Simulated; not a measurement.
# YCl6LiCd2, RPBE: a self-consistent calculation at fixed positions

Program: an electronic-structure code (development build), plane waves with its own PAW datasets. The cell is a known structure type with other elements put in, at an estimated volume. It was generated, and needn't be a real material.

## Input

Lengths are in Å, energies in eV and positions fractional. Keys for the starting density, mixing and convergence are left out.

```yaml
crystal:
  lattice:
    - [0.0, 4.937896, 4.937896]
    - [4.937896, 0.0, 4.937896]
    - [4.937896, 4.937896, 0.0]
  atoms:
    - { symbol: "Y", position: [0.0, 0.0, 0.0] }
    - { symbol: Cl, position: [0.74954, 0.25046, 0.25046] }
    - { symbol: Cl, position: [0.25046, 0.74954, 0.25046] }
    - { symbol: Cl, position: [0.25046, 0.74954, 0.74954] }
    - { symbol: Cl, position: [0.74954, 0.25046, 0.74954] }
    - { symbol: Cl, position: [0.25046, 0.25046, 0.74954] }
    - { symbol: Cl, position: [0.74954, 0.74954, 0.25046] }
    - { symbol: Li, position: [0.5, 0.5, 0.5] }
    - { symbol: Cd, position: [0.25, 0.25, 0.25] }
    - { symbol: Cd, position: [0.75, 0.75, 0.75] }
kpoints:
  mp_grid: { grid: [3, 3, 3], shift: [0.0, 0.0, 0.0] }
magnetization:
  spin_polarized: false
scf:
  occupations: { method: fermi_dirac }
  lower_state_search: "off"
hamiltonian:
  pseudopotentials: { kind: paw }
  xc: rpbe
basis:
  ecutwfc: 420
```

## Result

- Free energy: -27098.3324 eV per cell, -2709.8332 eV per atom (its zero depends on the PAW datasets)
- Energy extrapolated to zero smearing: -27098.2695 eV per cell
- Valence electrons: 96
- k-points at the start of the run: 4
- Spin: not polarised

Electrons near each atom are the smooth valence density's integral over a sphere (radii in Å: Y 1.40, Cl 1.28, Li 1.40, Cd 1.40). The spheres may overlap, only waves up to 11 Å⁻¹ are summed, and the values aren't ionic charges.

| Atom | Electrons |
|---|---|
| Y 1 | 9.19 |
| Cl 2 | 6.29 |
| Cl 3 | 6.29 |
| Cl 4 | 6.29 |
| Cl 5 | 6.29 |
| Cl 6 | 6.29 |
| Cl 7 | 6.29 |
| Li 8 | 2.82 |
| Cd 9 | 18.40 |
| Cd 10 | 18.40 |

Long-wave Fourier components of the smooth valence density, as its integral over the cell times exp(-iG·r), in electrons:

| h k l | d, Å | Re | Im |
|---|---|---|---|
| 0 0 1 | 5.702 | 5.98 | 0.00 |
| 0 1 0 | 5.702 | 5.98 | 0.00 |
| 1 0 0 | 5.702 | 5.98 | 0.00 |
| 1 1 1 | 5.702 | 5.98 | 0.00 |
| 0 1 1 | 4.938 | -12.5 | 0.00 |
| 1 0 1 | 4.938 | -12.5 | 0.00 |
| 1 1 0 | 4.938 | -12.5 | 0.00 |
| 0 1 -1 | 3.492 | 28.9 | 0.00 |
| 1 0 -1 | 3.492 | 28.9 | 0.00 |
| 1 1 2 | 3.492 | 28.9 | 0.00 |
| 1 2 1 | 3.492 | 28.9 | 0.00 |
| 1 -1 0 | 3.492 | 28.9 | 0.00 |
| 2 1 1 | 3.492 | 28.9 | 0.00 |
| 0 1 2 | 2.978 | 3.41 | 0.00 |

This state isn't known to be the ground state.
